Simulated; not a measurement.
# ErBRh3, r2SCAN: a self-consistent calculation at fixed positions

Program: an electronic-structure code (development build), plane waves with its own PAW datasets. The cell is disordered. It was generated, and needn't be a real material.

## Input

Lengths are in Å, energies in eV and positions fractional. Keys for the starting density, mixing and convergence are left out.

```yaml
crystal:
  lattice:
    - [5.037139, -0.370592, -0.245079]
    - [-0.673604, 3.639301, 0.278148]
    - [0.349855, -0.118527, 4.063567]
  atoms:
    - { symbol: Er, position: [0.799595, 0.59123, 0.507326] }
    - { symbol: B, position: [0.057726, 0.178641, 0.270035] }
    - { symbol: Rh, position: [0.304925, 0.290098, 0.82621] }
    - { symbol: Rh, position: [0.3258, 0.709254, 0.327213] }
    - { symbol: Rh, position: [0.711813, 0.050374, 0.981687] }
kpoints:
  mp_grid: { grid: [4, 5, 5], shift: [0.0, 0.5, 0.5] }
magnetization:
  spin_polarized: false
scf:
  occupations: { method: fermi_dirac, width: 0.0226 }
  lower_state_search: standard
hamiltonian:
  pseudopotentials: { kind: paw }
  xc: r2scan
basis:
  ecutwfc: 500
```

## Result

- Free energy: -31498.9150 eV per cell, -6299.7830 eV per atom (its zero depends on the PAW datasets)
- Energy extrapolated to zero smearing: -31498.8988 eV per cell
- Valence electrons: 76
- k-points at the start of the run: 51
- Spin: not polarised

Electrons near each atom are the smooth valence density's integral over a sphere (radii in Å: Er 1.40, B 1.15, Rh 1.40). The spheres may overlap, only waves up to 11 Å⁻¹ are summed, and the values aren't ionic charges.

| Atom | Electrons |
|---|---|
| Er 1 | 20.40 |
| B 2 | 3.00 |
| Rh 3 | 16.44 |
| Rh 4 | 16.63 |
| Rh 5 | 16.61 |

Long-wave Fourier components of the smooth valence density, as its integral over the cell times exp(-iG·r), in electrons:

| h k l | d, Å | Re | Im |
|---|---|---|---|
| 1 0 0 | 4.882 | -6.87 | 4.55 |
| 0 0 1 | 4.074 | -4.39 | 0.38 |
| 0 1 0 | 3.584 | -7.36 | 3.39 |
| 1 -1 0 | 3.327 | 1.94 | 2.73 |
| 1 0 1 | 3.206 | -8.69 | -4.00 |
| 1 0 -1 | 3.055 | -4.83 | -3.31 |
| 0 1 1 | 2.749 | 36.7 | -19.2 |
| 0 1 -1 | 2.636 | 4.74 | -18.6 |
| 1 1 0 | 2.588 | -7.81 | 3.27 |
| 1 -1 -1 | 2.584 | -7.55 | 3.79 |
| 1 -1 1 | 2.570 | 5.79 | 30.1 |
| 2 0 0 | 2.441 | -29.0 | 15.3 |
| 2 -1 0 | 2.314 | 10.9 | -10.6 |
| 1 1 1 | 2.243 | -3.65 | 5.11 |

This state isn't known to be the ground state.
